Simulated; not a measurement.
# ReCoO6Sr2, PBE: a self-consistent calculation at fixed positions

Program: an electronic-structure code (development build), plane waves with its own PAW datasets. The cell is a known structure type with other elements put in, then strained and with its atoms displaced. It was generated, and needn't be a real material.

## Input

Lengths are in Å, energies in eV and positions fractional. Keys for the starting density, mixing and convergence are left out.

```yaml
crystal:
  lattice:
    - [0.068143, 5.695963, -0.048277]
    - [5.544587, 0.068143, 0.164684]
    - [2.68879, 2.91652, -3.929837]
  atoms:
    - { symbol: Re, position: [0.492133, 0.522894, 0.942446] }
    - { symbol: Co, position: [0.006893, 0.004411, 0.976704] }
    - { symbol: O, position: [0.192764, 0.302426, 0.015286] }
    - { symbol: O, position: [0.28168, 0.758646, 0.954917] }
    - { symbol: O, position: [0.749684, 0.700132, 0.008901] }
    - { symbol: O, position: [0.7371, 0.221635, 0.982446] }
    - { symbol: O, position: [0.244407, 0.250177, 0.487538] }
    - { symbol: O, position: [0.754184, 0.781462, 0.46856] }
    - { symbol: Sr, position: [0.799339, 0.27937, 0.505837] }
    - { symbol: Sr, position: [0.255332, 0.791164, 0.486841] }
kpoints:
  mp_grid: { grid: [4, 4, 5], shift: [0.5, 0.5, 0.5] }
magnetization:
  spin_polarized: false
scf:
  occupations: { method: fermi_dirac }
  lower_state_search: "off"
hamiltonian:
  pseudopotentials: { kind: paw }
  xc: pbe
basis:
  ecutwfc: 420
```

## Result

- Free energy: -26490.2135 eV per cell, -2649.0214 eV per atom (its zero depends on the PAW datasets)
- Energy extrapolated to zero smearing: -26490.1002 eV per cell
- Valence electrons: 88
- k-points at the start of the run: 40
- Spin: not polarised

Electrons near each atom are the smooth valence density's integral over a sphere (radii in Å: Re 1.40, Co 1.39, O 0.95, Sr 1.40). The spheres may overlap, only waves up to 11 Å⁻¹ are summed, and the values aren't ionic charges.

| Atom | Electrons |
|---|---|
| Re 1 | 14.61 |
| Co 2 | 17.05 |
| O 3 | 5.75 |
| O 4 | 5.84 |
| O 5 | 5.63 |
| O 6 | 5.66 |
| O 7 | 5.66 |
| O 8 | 5.72 |
| Sr 9 | 8.18 |
| Sr 10 | 8.07 |

Long-wave Fourier components of the smooth valence density, as its integral over the cell times exp(-iG·r), in electrons:

| h k l | d, Å | Re | Im |
|---|---|---|---|
| 0 1 0 | 4.678 | 2.97 | 0.93 |
| 1 0 1 | 4.672 | 3.12 | -2.18 |
| 1 0 0 | 4.593 | 6.12 | -0.95 |
| 0 1 1 | 4.424 | 0.42 | -0.24 |
| 1 1 1 | 4.020 | 22.5 | 9.72 |
| 0 0 1 | 3.982 | 21.2 | 5.17 |
| 1 -1 0 | 3.921 | 20.7 | 5.08 |
| 1 -1 1 | 2.873 | 17.8 | 4.44 |
| 1 1 0 | 2.873 | 19.2 | -5.65 |
| 2 0 1 | 2.847 | 19.0 | -0.22 |
| 1 1 2 | 2.787 | 16.4 | 5.78 |
| 0 2 1 | 2.768 | 20.6 | -4.36 |
| 1 -1 -1 | 2.720 | 17.6 | 1.89 |
| 0 1 -1 | 2.451 | 2.91 | 1.32 |

This state isn't known to be the ground state.
